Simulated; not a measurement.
# Ta3C3Pt2Ce2, PBE: a self-consistent calculation at fixed positions

Program: an electronic-structure code (development build), plane waves with its own PAW datasets. The cell is a stack of two films. It was generated, and needn't be a real material.

## Input

Lengths are in Å, energies in eV and positions fractional. Keys for the starting density, mixing and convergence are left out.

```yaml
crystal:
  lattice:
    - [3.621837, 0.002686, 0.000399]
    - [-0.003425, -4.638386, -0.001228]
    - [0.001176, 0.00284, 10.696708]
  atoms:
    - { symbol: Ta, position: [0.119475, 0.7237, 0.079049] }
    - { symbol: Ta, position: [0.601743, 0.210321, 0.204517] }
    - { symbol: Ta, position: [0.143209, 0.759359, 0.343209] }
    - { symbol: C, position: [0.095354, 0.264121, 0.081135] }
    - { symbol: C, position: [0.621365, 0.729931, 0.18434] }
    - { symbol: C, position: [0.113203, 0.237046, 0.318204] }
    - { symbol: Pt, position: [0.057505, 0.385488, 0.809152] }
    - { symbol: Pt, position: [0.047273, 0.922344, 0.588938] }
    - { symbol: Ce, position: [0.579346, 0.354615, 0.545983] }
    - { symbol: Ce, position: [0.577102, 0.893642, 0.85602] }
kpoints:
  mp_grid: { grid: [5, 4, 2], shift: [0.5, 0.0, 0.5] }
magnetization:
  spin_polarized: false
scf:
  occupations: { method: fermi_dirac }
  lower_state_search: "off"
hamiltonian:
  pseudopotentials: { kind: paw }
  xc: pbe
basis:
  ecutwfc: 420
```

## Result

- Free energy: -68748.2252 eV per cell, -6874.8225 eV per atom (its zero depends on the PAW datasets)
- Energy extrapolated to zero smearing: -68747.9900 eV per cell
- Valence electrons: 111
- k-points at the start of the run: 20
- Spin: not polarised

Electrons near each atom are the smooth valence density's integral over a sphere (radii in Å: Ta 1.40, C 1.06, Pt 1.40, Ce 1.40). The spheres may overlap, only waves up to 11 Å⁻¹ are summed, and the values aren't ionic charges.

| Atom | Electrons |
|---|---|
| Ta 1 | 11.49 |
| Ta 2 | 11.37 |
| Ta 3 | 11.09 |
| C 4 | 3.70 |
| C 5 | 3.91 |
| C 6 | 3.78 |
| Pt 7 | 16.89 |
| Pt 8 | 17.02 |
| Ce 9 | 9.40 |
| Ce 10 | 9.40 |

Long-wave Fourier components of the smooth valence density, as its integral over the cell times exp(-iG·r), in electrons:

| h k l | d, Å | Re | Im |
|---|---|---|---|
| 0 0 1 | 10.697 | -1.39 | 0.42 |
| 0 0 2 | 5.348 | -9.03 | -7.19 |
| 0 1 0 | 4.638 | 4.16 | 2.29 |
| 0 1 -1 | 4.256 | -13.1 | 1.23 |
| 0 1 1 | 4.255 | -2.97 | -2.11 |
| 1 0 0 | 3.622 | 20.2 | -10.9 |
| 0 0 3 | 3.566 | -16.6 | 8.63 |
| 0 1 -2 | 3.505 | 3.35 | 18.5 |
| 0 1 2 | 3.503 | 6.90 | 1.09 |
| 1 0 1 | 3.431 | -3.80 | 10.2 |
| 1 0 -1 | 3.430 | -2.51 | -9.01 |
| 1 0 2 | 2.999 | 4.28 | -2.45 |
| 1 0 -2 | 2.999 | -2.03 | -1.03 |
| 1 -1 0 | 2.857 | -8.37 | -5.24 |

This state isn't known to be the ground state.
